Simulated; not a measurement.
# In2Se3, a composed functional: a self-consistent calculation at fixed positions

Program: an electronic-structure code (development build), plane waves with its own PAW datasets. The cell is strained, with displaced atoms. It was generated, and needn't be a real material.

## Input

Lengths are in Å, energies in eV and positions fractional. Keys for the starting density, mixing and convergence are left out.

```yaml
crystal:
  lattice:
    - [2.068145, 3.536028, -0.014757]
    - [-2.076011, 3.540569, -0.020053]
    - [-2.060848, 1.134111, 9.380482]
  atoms:
    - { symbol: In, position: [0.715041, 0.544643, 0.173464] }
    - { symbol: Se, position: [0.836472, 0.405147, 0.445783] }
    - { symbol: Se, position: [0.5653, 0.920762, 0.591812] }
    - { symbol: In, position: [0.265244, 0.513298, 0.72752] }
    - { symbol: Se, position: [0.013382, 0.996067, 0.998072] }
kpoints:
  mp_grid: { grid: [5, 5, 2], shift: [0.0, 0.5, 0.0] }
magnetization:
  spin_polarized: false
scf:
  occupations: { method: fermi_dirac }
  lower_state_search: "off"
hamiltonian:
  pseudopotentials: { kind: paw }
  xc:
    exchange: { pbe: { weight: 1.0, kappa: 0.579, mu: 0.268 } }
    correlation: pbesol
basis:
  ecutwfc: 420
```

## Result

- Free energy: -27756.7494 eV per cell, -5551.3499 eV per atom (its zero depends on the PAW datasets)
- Energy extrapolated to zero smearing: -27756.7146 eV per cell
- Valence electrons: 74
- k-points at the start of the run: 26
- Spin: not polarised

Electrons near each atom are the smooth valence density's integral over a sphere (radii in Å: In 1.40, Se 1.40). The spheres may overlap, only waves up to 11 Å⁻¹ are summed, and the values aren't ionic charges.

| Atom | Electrons |
|---|---|
| In 1 | 11.35 |
| Se 2 | 14.97 |
| Se 3 | 15.04 |
| In 4 | 11.41 |
| Se 5 | 14.85 |

Long-wave Fourier components of the smooth valence density, as its integral over the cell times exp(-iG·r), in electrons:

| h k l | d, Å | Re | Im |
|---|---|---|---|
| 0 0 1 | 9.389 | -8.01 | 4.66 |
| 0 0 2 | 4.694 | 14.0 | -14.4 |
| 0 1 1 | 3.548 | 5.97 | 10.9 |
| 1 0 0 | 3.543 | 4.49 | 13.8 |
| 1 1 0 | 3.515 | 1.66 | -13.7 |
| 0 1 0 | 3.475 | -4.08 | 2.41 |
| 1 0 -1 | 3.465 | -2.00 | -2.43 |
| 1 1 1 | 3.423 | 1.64 | 1.59 |
| 1 0 1 | 3.182 | 29.1 | -15.9 |
| 0 1 2 | 3.182 | 30.8 | -10.7 |
| 1 1 -1 | 3.174 | 37.5 | 10.4 |
| 0 0 3 | 3.130 | 2.83 | -4.43 |
| 0 1 -1 | 3.031 | 12.8 | -4.86 |
| 1 0 -2 | 3.021 | 10.8 | -3.46 |

This state isn't known to be the ground state.
